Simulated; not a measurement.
# Cr2Na4F8Pt, PBE: a self-consistent calculation at fixed positions

Program: an electronic-structure code (development build), plane waves with its own PAW datasets. The cell is a crystal's, with a point defect. It was generated, and needn't be a real material.

## Input

Lengths are in Å, energies in eV and positions fractional. Keys for the starting density, mixing and convergence are left out.

```yaml
crystal:
  lattice:
    - [3.390116, -0.033881, 0.065287]
    - [-0.096635, 9.867319, 0.059552]
    - [-0.174881, 0.038136, 5.907025]
  atoms:
    - { symbol: Cr, position: [0.991053, 0.997624, 0.995058] }
    - { symbol: Cr, position: [0.972407, 0.483537, 0.514567] }
    - { symbol: Na, position: [0.541124, 0.188855, 0.44282] }
    - { symbol: Na, position: [0.490127, 0.682998, 0.085495] }
    - { symbol: Na, position: [0.460432, 0.820601, 0.575216] }
    - { symbol: Na, position: [0.573095, 0.312326, 0.926837] }
    - { symbol: F, position: [0.561573, 0.436804, 0.292059] }
    - { symbol: F, position: [0.453054, 0.957404, 0.279577] }
    - { symbol: F, position: [0.425904, 0.539781, 0.730692] }
    - { symbol: F, position: [0.560523, 0.050789, 0.750241] }
    - { symbol: F, position: [0.018613, 0.205775, 0.150489] }
    - { symbol: F, position: [0.969354, 0.690231, 0.333065] }
    - { symbol: F, position: [0.025665, 0.810717, 0.891517] }
    - { symbol: F, position: [0.018674, 0.312071, 0.625986] }
    - { symbol: Pt, position: [0.077221, 0.981658, 0.386065] }
kpoints:
  mp_grid: { grid: [5, 2, 3], shift: [0.5, 0.5, 0.5] }
magnetization:
  spin_polarized: false
scf:
  occupations: { method: fermi_dirac }
  lower_state_search: "off"
hamiltonian:
  pseudopotentials: { kind: paw }
  xc: pbe
basis:
  ecutwfc: 420
```

## Result

- Free energy: -31684.3987 eV per cell, -2112.2932 eV per atom (its zero depends on the PAW datasets)
- Energy extrapolated to zero smearing: -31684.0524 eV per cell
- Valence electrons: 138
- k-points at the start of the run: 15
- Spin: not polarised

Electrons near each atom are the smooth valence density's integral over a sphere (radii in Å: Cr 1.40, Na 1.40, F 0.96, Pt 1.40). The spheres may overlap, only waves up to 11 Å⁻¹ are summed, and the values aren't ionic charges.

| Atom | Electrons |
|---|---|
| Cr 1 | 13.39 |
| Cr 2 | 13.56 |
| Na 3 | 8.54 |
| Na 4 | 8.36 |
| Na 5 | 8.61 |
| Na 6 | 8.29 |
| F 7 | 6.70 |
| F 8 | 7.62 |
| F 9 | 6.68 |
| F 10 | 6.67 |
| F 11 | 6.69 |
| F 12 | 6.69 |
| F 13 | 6.71 |
| F 14 | 6.77 |
| Pt 15 | 19.34 |

Long-wave Fourier components of the smooth valence density, as its integral over the cell times exp(-iG·r), in electrons:

| h k l | d, Å | Re | Im |
|---|---|---|---|
| 0 1 0 | 9.865 | 16.6 | -1.01 |
| 0 0 1 | 5.909 | -15.0 | -10.4 |
| 0 1 1 | 5.098 | 10.9 | -6.97 |
| 0 1 -1 | 5.041 | 5.61 | 12.1 |
| 0 2 0 | 4.933 | 17.6 | 8.45 |
| 0 2 1 | 3.810 | -18.8 | -9.10 |
| 0 2 -1 | 3.764 | -6.95 | -1.57 |
| 1 0 0 | 3.390 | 5.81 | -1.71 |
| 0 3 0 | 3.288 | 13.2 | 2.35 |
| 1 -1 0 | 3.225 | 1.23 | -8.12 |
| 1 1 0 | 3.187 | 17.6 | -6.53 |
| 0 0 2 | 2.954 | 12.0 | 10.7 |
| 1 0 -1 | 2.954 | -1.44 | 10.9 |
| 1 0 1 | 2.928 | -3.97 | -3.10 |

This state isn't known to be the ground state.
